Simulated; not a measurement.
# Dy2N2, a composed functional: a self-consistent calculation at fixed positions

Program: an electronic-structure code (development build), plane waves with its own PAW datasets. The cell is disordered. It was generated, and needn't be a real material.

## Input

Lengths are in Å, energies in eV and positions fractional. Keys for the starting density, mixing and convergence are left out.

```yaml
crystal:
  lattice:
    - [4.081995, -0.463167, -0.378989]
    - [-0.694258, 3.614461, -0.873984]
    - [-0.317315, 0.239453, 4.16966]
  atoms:
    - { symbol: Dy, position: [0.894464, 0.111512, 0.235432] }
    - { symbol: Dy, position: [0.536551, 0.418792, 0.7317] }
    - { symbol: "N", position: [0.070207, 0.71971, 0.553921] }
    - { symbol: "N", position: [0.22275, 0.687799, 0.108065] }
kpoints:
  mp_grid: { grid: [5, 5, 5], shift: [0.5, 0.0, 0.0] }
magnetization:
  spin_polarized: false
scf:
  occupations: { method: fermi_dirac }
  lower_state_search: "off"
hamiltonian:
  pseudopotentials: { kind: paw }
  xc: { exchange: { slater: 0.63, pbe: 0.37 }, correlation: pbe }
basis:
  ecutwfc: 420
```

## Result

- Free energy: -21585.4962 eV per cell, -5396.3740 eV per atom (its zero depends on the PAW datasets)
- Energy extrapolated to zero smearing: -21584.8946 eV per cell
- Valence electrons: 50
- k-points at the start of the run: 63
- Spin: not polarised

Electrons near each atom are the smooth valence density's integral over a sphere (radii in Å: Dy 1.40, N 1.02). The spheres may overlap, only waves up to 11 Å⁻¹ are summed, and the values aren't ionic charges.

| Atom | Electrons |
|---|---|
| Dy 1 | 18.26 |
| Dy 2 | 18.09 |
| N 3 | 4.61 |
| N 4 | 4.53 |

Long-wave Fourier components of the smooth valence density, as its integral over the cell times exp(-iG·r), in electrons:

| h k l | d, Å | Re | Im |
|---|---|---|---|
| 0 0 1 | 4.026 | -1.02 | -1.24 |
| 1 0 0 | 3.871 | 1.59 | 6.86 |
| 0 1 0 | 3.557 | -3.72 | -8.77 |
| 1 0 -1 | 3.174 | -3.61 | 21.5 |
| 1 -1 0 | 3.137 | 6.92 | 1.93 |
| 0 1 -1 | 3.013 | 2.92 | 19.4 |
| 1 0 1 | 2.519 | 2.93 | -19.5 |
| 1 -1 1 | 2.485 | 17.8 | 11.3 |
| 1 -1 -1 | 2.464 | -20.2 | -2.45 |
| 0 1 1 | 2.416 | 0.52 | -17.4 |
| 1 1 0 | 2.294 | 22.4 | 6.02 |
| 1 1 -1 | 2.283 | 3.97 | -0.11 |
| 0 0 2 | 2.013 | -15.0 | -6.94 |
| 1 0 -2 | 1.979 | 4.13 | -7.34 |

This state isn't known to be the ground state.
